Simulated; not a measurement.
# CBa2O6Nd, PBEsol: a self-consistent calculation at fixed positions

Program: an electronic-structure code (development build), plane waves with its own PAW datasets. The cell is a known structure type with other elements put in, at an estimated volume. It was generated, and needn't be a real material.

## Input

Lengths are in Å, energies in eV and positions fractional. Keys for the starting density, mixing and convergence are left out.

```yaml
crystal:
  lattice:
    - [0.0, 4.0890622, 4.0890622]
    - [4.0890622, 0.0, 4.0890622]
    - [4.0890622, 4.0890622, 0.0]
  atoms:
    - { symbol: C, position: [0.0, 0.0, 0.0] }
    - { symbol: Ba, position: [0.25, 0.25, 0.25] }
    - { symbol: Ba, position: [0.75, 0.75, 0.75] }
    - { symbol: O, position: [0.765, 0.235, 0.235] }
    - { symbol: O, position: [0.235, 0.765, 0.235] }
    - { symbol: O, position: [0.235, 0.765, 0.765] }
    - { symbol: O, position: [0.765, 0.235, 0.765] }
    - { symbol: O, position: [0.235, 0.235, 0.765] }
    - { symbol: O, position: [0.765, 0.765, 0.235] }
    - { symbol: Nd, position: [0.5, 0.5, 0.5] }
kpoints:
  mp_grid: { grid: [4, 4, 4], shift: [0.0, 0.0, 0.0] }
magnetization:
  spin_polarized: false
scf:
  occupations: { method: cold, width: 0.0886 }
  lower_state_search: "off"
hamiltonian:
  pseudopotentials: { kind: paw }
  xc: pbesol
basis:
  ecutwfc: 420
```

## Result

- Free energy: -22573.8441 eV per cell, -2257.3844 eV per atom (its zero depends on the PAW datasets)
- Energy extrapolated to zero smearing: -22573.8339 eV per cell
- Valence electrons: 74
- k-points at the start of the run: 8
- Spin: not polarised

Electrons near each atom are the smooth valence density's integral over a sphere (radii in Å: C 1.06, Ba 1.40, O 0.95, Nd 1.40). The spheres may overlap, only waves up to 11 Å⁻¹ are summed, and the values aren't ionic charges.

| Atom | Electrons |
|---|---|
| C 1 | 3.06 |
| Ba 2 | 7.39 |
| Ba 3 | 7.39 |
| O 4 | 5.55 |
| O 5 | 5.55 |
| O 6 | 5.55 |
| O 7 | 5.55 |
| O 8 | 5.55 |
| O 9 | 5.55 |
| Nd 10 | 12.08 |

Long-wave Fourier components of the smooth valence density, as its integral over the cell times exp(-iG·r), in electrons:

| h k l | d, Å | Re | Im |
|---|---|---|---|
| 0 0 1 | 4.722 | -3.92 | 0.00 |
| 0 1 0 | 4.722 | -3.92 | 0.00 |
| 1 0 0 | 4.722 | -3.92 | 0.00 |
| 1 1 1 | 4.722 | -3.92 | 0.00 |
| 0 1 1 | 4.089 | 11.3 | 0.00 |
| 1 0 1 | 4.089 | 11.3 | 0.00 |
| 1 1 0 | 4.089 | 11.3 | 0.00 |
| 0 1 -1 | 2.891 | 5.99 | 0.00 |
| 1 0 -1 | 2.891 | 5.99 | 0.00 |
| 1 1 2 | 2.891 | 5.99 | 0.00 |
| 1 2 1 | 2.891 | 5.99 | 0.00 |
| 1 -1 0 | 2.891 | 5.99 | 0.00 |
| 2 1 1 | 2.891 | 5.99 | 0.00 |
| 0 1 2 | 2.466 | -4.04 | 0.00 |

This state isn't known to be the ground state.
